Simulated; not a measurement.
# B3NaK4N6, PBE: a self-consistent calculation at fixed positions

Program: an electronic-structure code (development build), plane waves with its own PAW datasets. The cell is a known structure type with other elements put in, then strained and with its atoms displaced. It was generated, and needn't be a real material.

## Input

Lengths are in Å, energies in eV and positions fractional. Keys for the starting density, mixing and convergence are left out.

```yaml
crystal:
  lattice:
    - [-4.021501, 3.928427, 3.956503]
    - [3.841855, -3.950647, 3.799077]
    - [3.958249, 3.887395, -3.978723]
  atoms:
    - { symbol: B, position: [0.99986, 0.492084, 0.493795] }
    - { symbol: B, position: [0.492459, 0.000118, 0.483885] }
    - { symbol: B, position: [0.495855, 0.4988, 0.010346] }
    - { symbol: Na, position: [0.996384, 0.002015, 0.004417] }
    - { symbol: K, position: [0.516848, 0.514385, 0.518061] }
    - { symbol: K, position: [0.498664, 0.99635, 0.983577] }
    - { symbol: K, position: [0.010058, 0.000882, 0.501221] }
    - { symbol: K, position: [0.999411, 0.50547, 0.996112] }
    - { symbol: "N", position: [0.999921, 0.334255, 0.337846] }
    - { symbol: "N", position: [0.330376, 0.994377, 0.337734] }
    - { symbol: "N", position: [0.99656, 0.675569, 0.678297] }
    - { symbol: "N", position: [0.667509, 0.996526, 0.668887] }
    - { symbol: "N", position: [0.336112, 0.341439, 0.993599] }
    - { symbol: "N", position: [0.666505, 0.66131, 0.001419] }
kpoints:
  mp_grid: { grid: [4, 4, 4], shift: [0.0, 0.5, 0.5] }
magnetization:
  spin_polarized: false
scf:
  occupations: { method: fermi_dirac }
  lower_state_search: "off"
hamiltonian:
  pseudopotentials: { kind: paw }
  xc: pbe
basis:
  ecutwfc: 420
```

## Result

- Free energy: -10408.3312 eV per cell, -743.4522 eV per atom (its zero depends on the PAW datasets)
- Energy extrapolated to zero smearing: -10408.0279 eV per cell
- Valence electrons: 84
- k-points at the start of the run: 32
- Spin: not polarised

Electrons near each atom are the smooth valence density's integral over a sphere (radii in Å: B 1.15, Na 1.40, K 1.40, N 1.02). The spheres may overlap, only waves up to 11 Å⁻¹ are summed, and the values aren't ionic charges.

| Atom | Electrons |
|---|---|
| B 1 | 4.50 |
| B 2 | 4.75 |
| B 3 | 5.14 |
| Na 4 | 8.29 |
| K 5 | 7.89 |
| K 6 | 7.88 |
| K 7 | 7.88 |
| K 8 | 7.89 |
| N 9 | 5.09 |
| N 10 | 5.16 |
| N 11 | 4.78 |
| N 12 | 4.80 |
| N 13 | 5.17 |
| N 14 | 4.91 |

Long-wave Fourier components of the smooth valence density, as its integral over the cell times exp(-iG·r), in electrons:

| h k l | d, Å | Re | Im |
|---|---|---|---|
| 1 0 -1 | 5.627 | 5.84 | 1.27 |
| 1 -1 0 | 5.564 | 6.13 | -0.46 |
| 0 1 -1 | 5.520 | 5.14 | 0.29 |
| 1 0 0 | 5.486 | 5.85 | 0.32 |
| 0 0 1 | 5.473 | 5.93 | 1.51 |
| 0 1 0 | 5.372 | 5.68 | 1.16 |
| 1 -1 1 | 3.908 | 0.43 | 0.81 |
| 1 -1 -1 | 3.897 | 0.05 | 0.07 |
| 1 1 -1 | 3.875 | 0.92 | 2.94 |
| 2 -1 -1 | 3.245 | -6.03 | -0.38 |
| 2 0 -1 | 3.223 | -4.87 | 1.13 |
| 2 -1 0 | 3.220 | -5.33 | 0.29 |
| 1 1 -2 | 3.219 | -4.91 | 1.94 |
| 1 0 -2 | 3.216 | -6.38 | -0.20 |

This state isn't known to be the ground state.
